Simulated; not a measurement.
# Cd2C2O5, r2SCAN: a self-consistent calculation at fixed positions

Program: an electronic-structure code (development build), plane waves with its own PAW datasets. The cell is a crystal's, with a point defect. It was generated, and needn't be a real material.

## Input

Lengths are in Å, energies in eV and positions fractional. Keys for the starting density, mixing and convergence are left out.

```yaml
crystal:
  lattice:
    - [1.967628, -4.540942, 0.03549]
    - [1.924176, -1.819562, -4.0263]
    - [4.179335, 1.825755, 4.094857]
  atoms:
    - { symbol: Cd, position: [0.96689, 0.018317, 0.990948] }
    - { symbol: Cd, position: [0.518507, 0.956432, 0.482431] }
    - { symbol: C, position: [0.73583, 0.555508, 0.762979] }
    - { symbol: C, position: [0.225815, 0.543565, 0.267495] }
    - { symbol: O, position: [0.249916, 0.475436, 0.719863] }
    - { symbol: O, position: [0.233075, 0.019925, 0.758599] }
    - { symbol: O, position: [0.748672, 0.473963, 0.255331] }
    - { symbol: O, position: [0.717238, 0.058103, 0.287222] }
    - { symbol: O, position: [0.240374, 0.003712, 0.252803] }
kpoints:
  mp_grid: { grid: [4, 5, 4], shift: [0.0, 0.5, 0.0] }
magnetization:
  spin_polarized: false
scf:
  occupations: { method: fermi_dirac }
  lower_state_search: "off"
hamiltonian:
  pseudopotentials: { kind: paw }
  xc: r2scan
basis:
  ecutwfc: 500
```

## Result

- Free energy: -19851.5820 eV per cell, -2205.7313 eV per atom (its zero depends on the PAW datasets)
- Energy extrapolated to zero smearing: -19851.4589 eV per cell
- Valence electrons: 78
- k-points at the start of the run: 42
- Spin: not polarised

Electrons near each atom are the smooth valence density's integral over a sphere (radii in Å: Cd 1.40, C 1.06, O 0.95). The spheres may overlap, only waves up to 11 Å⁻¹ are summed, and the values aren't ionic charges.

| Atom | Electrons |
|---|---|
| Cd 1 | 19.50 |
| Cd 2 | 19.85 |
| C 3 | 2.77 |
| C 4 | 2.74 |
| O 5 | 5.50 |
| O 6 | 5.55 |
| O 7 | 5.71 |
| O 8 | 5.55 |
| O 9 | 5.51 |

Long-wave Fourier components of the smooth valence density, as its integral over the cell times exp(-iG·r), in electrons:

| h k l | d, Å | Re | Im |
|---|---|---|---|
| 0 0 1 | 5.438 | -2.29 | -6.37 |
| 1 0 0 | 4.148 | -0.27 | -0.16 |
| 1 1 0 | 4.083 | 0.77 | -6.17 |
| 0 1 -1 | 4.053 | 1.79 | -0.04 |
| 1 0 1 | 3.795 | 39.7 | 4.50 |
| 1 1 -1 | 3.766 | 30.1 | 2.26 |
| 0 1 0 | 3.705 | 29.3 | -0.19 |
| 1 0 -1 | 2.957 | 17.1 | -1.73 |
| 0 1 -2 | 2.929 | 25.1 | -3.17 |
| 1 1 1 | 2.922 | 24.9 | 0.25 |
| 0 0 2 | 2.719 | 1.47 | 6.02 |
| 1 0 2 | 2.596 | -3.34 | 6.40 |
| 1 1 -2 | 2.594 | -0.84 | 4.65 |
| 0 1 1 | 2.561 | -0.03 | -8.17 |

This state isn't known to be the ground state.
